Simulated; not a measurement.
# Sn2Na2N2P2Si2, a composed functional: a self-consistent calculation at fixed positions

Program: an electronic-structure code (development build), plane waves with its own PAW datasets. The cell is a stack of two films. It was generated, and needn't be a real material.

## Input

Lengths are in Å, energies in eV and positions fractional. Keys for the starting density, mixing and convergence are left out.

```yaml
crystal:
  lattice:
    - [3.544977, 4.3e-05, -0.000391]
    - [1.772524, 3.068762, -0.000683]
    - [-0.001947, -0.002807, 17.663277]
  atoms:
    - { symbol: Sn, position: [0.183856, 0.365523, 0.058117] }
    - { symbol: Sn, position: [0.097687, 0.543643, 0.341113] }
    - { symbol: Na, position: [0.543559, 0.754698, 0.2063] }
    - { symbol: Na, position: [0.805242, 0.061535, 0.480537] }
    - { symbol: "N", position: [0.925049, 0.001942, 0.111585] }
    - { symbol: "N", position: [0.432885, 0.754602, 0.412597] }
    - { symbol: P, position: [0.569753, 0.910072, 0.70937] }
    - { symbol: P, position: [0.82493, 0.302561, 0.882853] }
    - { symbol: Si, position: [0.140852, 0.683458, 0.673796] }
    - { symbol: Si, position: [0.580372, 0.92821, 0.844698] }
kpoints:
  mp_grid: { grid: [6, 6, 1], shift: [0.0, 0.0, 0.0] }
magnetization:
  spin_polarized: false
scf:
  occupations: { method: methfessel_paxton, width: 0.2206 }
  lower_state_search: "off"
hamiltonian:
  pseudopotentials: { kind: paw }
  xc: { exchange: r2scan, correlation: pbesol }
basis:
  ecutwfc: 500
```

## Result

- Free energy: -18651.2083 eV per cell, -1865.1208 eV per atom (its zero depends on the PAW datasets)
- Energy extrapolated to zero smearing: -18651.2044 eV per cell
- Valence electrons: 74
- k-points at the start of the run: 20
- Spin: not polarised

Electrons near each atom are the smooth valence density's integral over a sphere (radii in Å: Sn 1.40, Na 1.40, N 1.02, P 1.39, Si 1.40). The spheres may overlap, only waves up to 11 Å⁻¹ are summed, and the values aren't ionic charges.

| Atom | Electrons |
|---|---|
| Sn 1 | 12.24 |
| Sn 2 | 12.24 |
| Na 3 | 8.33 |
| Na 4 | 8.39 |
| N 5 | 4.78 |
| N 6 | 4.73 |
| P 7 | 5.25 |
| P 8 | 5.08 |
| Si 9 | 4.03 |
| Si 10 | 3.99 |

Long-wave Fourier components of the smooth valence density, as its integral over the cell times exp(-iG·r), in electrons:

| h k l | d, Å | Re | Im |
|---|---|---|---|
| 0 0 1 | 17.663 | 1.30 | -17.3 |
| 0 0 2 | 8.832 | 1.68 | 2.88 |
| 0 0 3 | 5.888 | 2.10 | -17.6 |
| 0 0 4 | 4.416 | -5.86 | -2.04 |
| 0 0 5 | 3.533 | -8.60 | -8.82 |
| 1 1 0 | 3.070 | -7.19 | 5.39 |
| 1 0 0 | 3.070 | 4.83 | -1.91 |
| 0 1 0 | 3.069 | -1.86 | 4.50 |
| 1 1 -1 | 3.025 | -7.81 | -9.52 |
| 1 0 -1 | 3.024 | 6.26 | -3.52 |
| 1 0 1 | 3.024 | -4.64 | -8.50 |
| 1 1 1 | 3.024 | -7.43 | -0.69 |
| 0 1 -1 | 3.024 | -10.9 | -14.4 |
| 0 1 1 | 3.023 | 2.19 | -0.78 |

This state isn't known to be the ground state.
